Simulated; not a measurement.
# Ni2F4ZnMn2H2Fe, LDA: a self-consistent calculation at fixed positions

Program: an electronic-structure code (development build), plane waves with its own PAW datasets. The cell is a stack of two films. It was generated, and needn't be a real material.

## Input

Lengths are in Å, energies in eV and positions fractional. Keys for the starting density, mixing and convergence are left out.

```yaml
crystal:
  lattice:
    - [3.281164, 0.002492, 0.002823]
    - [-0.002492, -3.283321, -0.001154]
    - [0.008342, 0.00341, 9.709283]
  atoms:
    - { symbol: Ni, position: [0.305586, 0.016256, 0.246916] }
    - { symbol: Ni, position: [0.811497, 0.515549, 0.477578] }
    - { symbol: F, position: [0.307613, 0.550691, 0.082513] }
    - { symbol: F, position: [0.798944, 0.022083, 0.073077] }
    - { symbol: Zn, position: [0.820768, 0.516989, 0.079891] }
    - { symbol: F, position: [0.305204, 0.023897, 0.470331] }
    - { symbol: F, position: [0.801024, 0.521608, 0.256791] }
    - { symbol: Mn, position: [0.757478, 0.58071, 0.823708] }
    - { symbol: Mn, position: [0.26981, 0.059939, 0.820665] }
    - { symbol: H, position: [0.754774, 0.084598, 0.7276] }
    - { symbol: H, position: [0.249418, 0.566397, 0.934891] }
    - { symbol: Fe, position: [0.256292, 0.587046, 0.622662] }
kpoints:
  mp_grid: { grid: [6, 6, 2], shift: [0.5, 0.0, 0.5] }
magnetization:
  spin_polarized: false
scf:
  occupations: { method: fermi_dirac, width: 0.0112 }
  lower_state_search: "off"
hamiltonian:
  pseudopotentials: { kind: paw }
  xc: lda
basis:
  ecutwfc: 420
```

## Result

- Free energy: -30087.2698 eV per cell, -2507.2725 eV per atom (its zero depends on the PAW datasets)
- Energy extrapolated to zero smearing: -30087.2650 eV per cell
- Valence electrons: 124
- k-points at the start of the run: 36
- Spin: not polarised

Electrons near each atom are the smooth valence density's integral over a sphere (radii in Å: Ni 1.38, F 0.96, Zn 1.40, Mn 1.40, H 0.66, Fe 1.40). The spheres may overlap, only waves up to 11 Å⁻¹ are summed, and the values aren't ionic charges.

| Atom | Electrons |
|---|---|
| Ni 1 | 17.31 |
| Ni 2 | 17.70 |
| F 3 | 7.09 |
| F 4 | 7.04 |
| Zn 5 | 16.45 |
| F 6 | 6.65 |
| F 7 | 6.80 |
| Mn 8 | 15.23 |
| Mn 9 | 15.14 |
| H 10 | 0.63 |
| H 11 | 0.66 |
| Fe 12 | 16.07 |

Long-wave Fourier components of the smooth valence density, as its integral over the cell times exp(-iG·r), in electrons:

| h k l | d, Å | Re | Im |
|---|---|---|---|
| 0 0 1 | 9.709 | 0.47 | -1.89 |
| 0 0 2 | 4.855 | -4.22 | -5.72 |
| 0 1 0 | 3.283 | -18.2 | 9.27 |
| 1 0 0 | 3.281 | 2.58 | -3.88 |
| 0 0 3 | 3.236 | -28.7 | -4.65 |
| 0 1 -1 | 3.111 | 13.1 | 6.85 |
| 1 0 1 | 3.110 | 3.78 | 6.88 |
| 0 1 1 | 3.110 | 3.49 | -11.7 |
| 1 0 -1 | 3.107 | -4.73 | 6.81 |
| 1 0 2 | 2.721 | 1.29 | 16.3 |
| 0 1 -2 | 2.721 | -26.6 | -11.2 |
| 0 1 2 | 2.719 | -15.3 | 15.1 |
| 1 0 -2 | 2.716 | 15.3 | 19.7 |
| 0 0 4 | 2.427 | 10.1 | -23.0 |

This state isn't known to be the ground state.
